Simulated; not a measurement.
# Cd6Lu2, r2SCAN with spin-orbit coupling: a self-consistent calculation at fixed positions

Program: an electronic-structure code (development build), plane waves with its own PAW datasets. The cell is a known structure type with other elements put in, at an estimated volume. It was generated, and needn't be a real material.

## Input

Lengths are in Å, energies in eV and positions fractional. Keys for the starting density, mixing and convergence are left out.

```yaml
crystal:
  lattice:
    - [3.539842, 5.291075, 0.0]
    - [3.539842, -5.291075, 0.0]
    - [0.0, 0.0, -4.77926]
  atoms:
    - { symbol: Cd, position: [0.8249, 0.1751, 0.75] }
    - { symbol: Cd, position: [0.1751, 0.8249, 0.25] }
    - { symbol: Cd, position: [0.3079, 0.1179, 0.75] }
    - { symbol: Cd, position: [0.6921, 0.8821, 0.25] }
    - { symbol: Cd, position: [0.1179, 0.3079, 0.25] }
    - { symbol: Cd, position: [0.8821, 0.6921, 0.75] }
    - { symbol: Lu, position: [0.3679, 0.6321, 0.75] }
    - { symbol: Lu, position: [0.6321, 0.3679, 0.25] }
kpoints:
  mp_grid: { grid: [3, 3, 4], shift: [0.0, 0.0, 0.0] }
magnetization:
  noncollinear: true
  spin_orbit: true
scf:
  occupations: { method: cold, width: 0.0371 }
hamiltonian:
  pseudopotentials: { kind: paw_fr }
  xc: r2scan
basis:
  ecutwfc: 500
```

## Result

- Free energy: -79000.4299 eV per cell, -9875.0537 eV per atom (its zero depends on the PAW datasets)
- Energy extrapolated to zero smearing: -79000.4305 eV per cell
- Valence electrons: 170
- k-points at the start of the run: 12
- Spin: spinor wavefunctions, with every site's spin moment under 0.01 μB

Electrons near each atom are the smooth valence density's integral over a sphere (radii in Å: Cd 1.40, Lu 1.40). The spheres may overlap, only waves up to 11 Å⁻¹ are summed, and the values aren't ionic charges.

| Atom | Electrons |
|---|---|
| Cd 1 | 18.81 |
| Cd 2 | 18.81 |
| Cd 3 | 18.84 |
| Cd 4 | 18.84 |
| Cd 5 | 18.84 |
| Cd 6 | 18.84 |
| Lu 7 | 22.77 |
| Lu 8 | 22.77 |

Long-wave Fourier components of the smooth valence density, as its integral over the cell times exp(-iG·r), in electrons:

| h k l | d, Å | Re | Im |
|---|---|---|---|
| 0 1 0 | 5.884 | -0.21 | 0.00 |
| 1 0 0 | 5.884 | -0.21 | 0.00 |
| 1 -1 0 | 5.291 | 1.29 | 0.00 |
| 0 1 1 | 3.710 | -8.89 | 0.00 |
| 0 1 -1 | 3.710 | 8.89 | 0.00 |
| 1 0 1 | 3.710 | 8.89 | 0.00 |
| 1 0 -1 | 3.710 | -8.89 | 0.00 |
| 1 -1 1 | 3.547 | -5.79 | 0.00 |
| 1 -1 -1 | 3.547 | 5.79 | 0.00 |
| 1 1 0 | 3.540 | 13.9 | 0.00 |
| 1 -2 0 | 3.157 | -2.45 | 0.00 |
| 2 -1 0 | 3.157 | -2.45 | 0.00 |
| 0 2 0 | 2.942 | -36.2 | 0.00 |
| 2 0 0 | 2.942 | -36.2 | 0.00 |

This state isn't known to be the ground state.
